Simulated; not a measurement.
# Se4Ga2Cd, PBEsol: a self-consistent calculation at fixed positions

Program: an electronic-structure code (development build), plane waves with its own PAW datasets. The cell matches entry 1537373 of the Crystallography Open Database, at 0.975 times its volume per atom.

## Input

Lengths are in Å, energies in eV and positions fractional. Keys for the starting density, mixing and convergence are left out.

```yaml
crystal:
  lattice:
    - [0.0, 5.695365, 0.0]
    - [5.695365, 0.0, 0.0]
    - [2.847683, 2.847683, -5.320501]
  atoms:
    - { symbol: Se, position: [0.39, 0.38, 0.74] }
    - { symbol: Se, position: [0.62, 0.13, 0.26] }
    - { symbol: Se, position: [0.87, 0.88, 0.74] }
    - { symbol: Se, position: [0.12, 0.61, 0.26] }
    - { symbol: Ga, position: [0.75, 0.25, 0.5] }
    - { symbol: Ga, position: [0.5, 0.5, 0.0] }
    - { symbol: Cd, position: [0.0, 0.0, 0.0] }
kpoints:
  mp_grid: { grid: [4, 4, 4], shift: [0.0, 0.0, 0.5] }
magnetization:
  spin_polarized: false
scf:
  occupations: { method: fermi_dirac }
  lower_state_search: "off"
hamiltonian:
  pseudopotentials: { kind: paw }
  xc: pbesol
basis:
  ecutwfc: 420
```

## Result

- Free energy: -37370.8717 eV per cell, -5338.6960 eV per atom (its zero depends on the PAW datasets)
- Energy extrapolated to zero smearing: -37370.8717 eV per cell
- Valence electrons: 110
- k-points at the start of the run: 12
- Spin: not polarised

Electrons near each atom are the smooth valence density's integral over a sphere (radii in Å: Se 1.40, Ga 1.40, Cd 1.40). The spheres may overlap, only waves up to 11 Å⁻¹ are summed, and the values aren't ionic charges.

| Atom | Electrons |
|---|---|
| Se 1 | 15.16 |
| Se 2 | 15.16 |
| Se 3 | 15.16 |
| Se 4 | 15.16 |
| Ga 5 | 12.34 |
| Ga 6 | 12.17 |
| Cd 7 | 19.04 |

Long-wave Fourier components of the smooth valence density, as its integral over the cell times exp(-iG·r), in electrons:

| h k l | d, Å | Re | Im |
|---|---|---|---|
| 0 0 1 | 5.321 | 13.7 | 0.00 |
| 0 1 0 | 5.021 | 4.76 | -12.3 |
| 1 0 0 | 5.021 | 4.76 | 12.3 |
| 0 1 1 | 5.021 | 4.76 | 12.3 |
| 1 0 1 | 5.021 | 4.76 | -12.3 |
| 1 -1 0 | 4.027 | 15.6 | 0.00 |
| 1 1 1 | 4.027 | 15.6 | 0.00 |
| 1 -1 1 | 3.211 | 32.8 | 45.3 |
| 1 -1 -1 | 3.211 | 32.8 | -45.3 |
| 1 1 0 | 3.211 | 32.8 | 45.3 |
| 1 1 2 | 3.211 | 32.8 | -45.3 |
| 0 1 -1 | 3.011 | 5.53 | 8.02 |
| 1 0 -1 | 3.011 | 5.53 | -8.02 |
| 0 1 2 | 3.011 | 5.53 | -8.02 |

This state isn't known to be the ground state.
